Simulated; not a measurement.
# Sb3Y3Mg3, PBE: a self-consistent calculation at fixed positions

Program: an electronic-structure code (development build), plane waves with its own PAW datasets. The cell is a known structure type with other elements put in, then strained and with its atoms displaced. It was generated, and needn't be a real material.

## Input

Lengths are in Å, energies in eV and positions fractional. Keys for the starting density, mixing and convergence are left out.

```yaml
crystal:
  lattice:
    - [3.703497, 6.437434, 0.084069]
    - [-3.69036, 6.42985, 0.044296]
    - [0.02437, 0.04541, 4.439487]
  atoms:
    - { symbol: Sb, position: [0.317741, 0.344002, 0.485768] }
    - { symbol: Sb, position: [0.668478, 0.657417, 0.499654] }
    - { symbol: "Y", position: [0.569274, 0.43327, 0.99206] }
    - { symbol: "Y", position: [0.431456, 0.990924, 0.978504] }
    - { symbol: "Y", position: [0.995185, 0.570016, 0.01792] }
    - { symbol: Sb, position: [0.021553, 0.973575, 0.009715] }
    - { symbol: Mg, position: [0.259338, 0.73235, 0.480865] }
    - { symbol: Mg, position: [0.757321, 0.987054, 0.496142] }
    - { symbol: Mg, position: [0.989342, 0.250981, 0.491317] }
kpoints:
  mp_grid: { grid: [3, 3, 4], shift: [0.0, 0.5, 0.0] }
magnetization:
  spin_polarized: false
scf:
  occupations: { method: fermi_dirac }
  lower_state_search: "off"
hamiltonian:
  pseudopotentials: { kind: paw }
  xc: pbe
basis:
  ecutwfc: 420
```

## Result

- Free energy: -36775.4033 eV per cell, -4086.1559 eV per atom (its zero depends on the PAW datasets)
- Energy extrapolated to zero smearing: -36775.2988 eV per cell
- Valence electrons: 108
- k-points at the start of the run: 19
- Spin: not polarised

Electrons near each atom are the smooth valence density's integral over a sphere (radii in Å: Sb 1.40, Y 1.40, Mg 1.40). The spheres may overlap, only waves up to 11 Å⁻¹ are summed, and the values aren't ionic charges.

| Atom | Electrons |
|---|---|
| Sb 1 | 13.34 |
| Sb 2 | 13.39 |
| Y 3 | 8.94 |
| Y 4 | 8.93 |
| Y 5 | 8.98 |
| Sb 6 | 13.26 |
| Mg 7 | 9.15 |
| Mg 8 | 9.02 |
| Mg 9 | 9.05 |

Long-wave Fourier components of the smooth valence density, as its integral over the cell times exp(-iG·r), in electrons:

| h k l | d, Å | Re | Im |
|---|---|---|---|
| 1 1 0 | 6.433 | 2.17 | -0.40 |
| 1 0 0 | 6.416 | 2.66 | -1.36 |
| 0 1 0 | 6.405 | -1.08 | 3.61 |
| 0 0 1 | 4.439 | -13.8 | -2.88 |
| 2 1 0 | 3.713 | 16.3 | -4.21 |
| 1 2 0 | 3.707 | 13.8 | 6.77 |
| 1 -1 0 | 3.697 | 15.7 | 4.33 |
| 1 1 1 | 3.688 | 8.88 | -1.09 |
| 1 0 1 | 3.684 | 5.37 | -3.81 |
| 0 1 1 | 3.649 | 9.76 | 2.64 |
| 0 1 -1 | 3.647 | 9.22 | 0.52 |
| 1 1 -1 | 3.619 | 6.19 | 0.64 |
| 1 0 -1 | 3.617 | 8.06 | 1.06 |
| 2 2 0 | 3.216 | 5.09 | -0.48 |

This state isn't known to be the ground state.
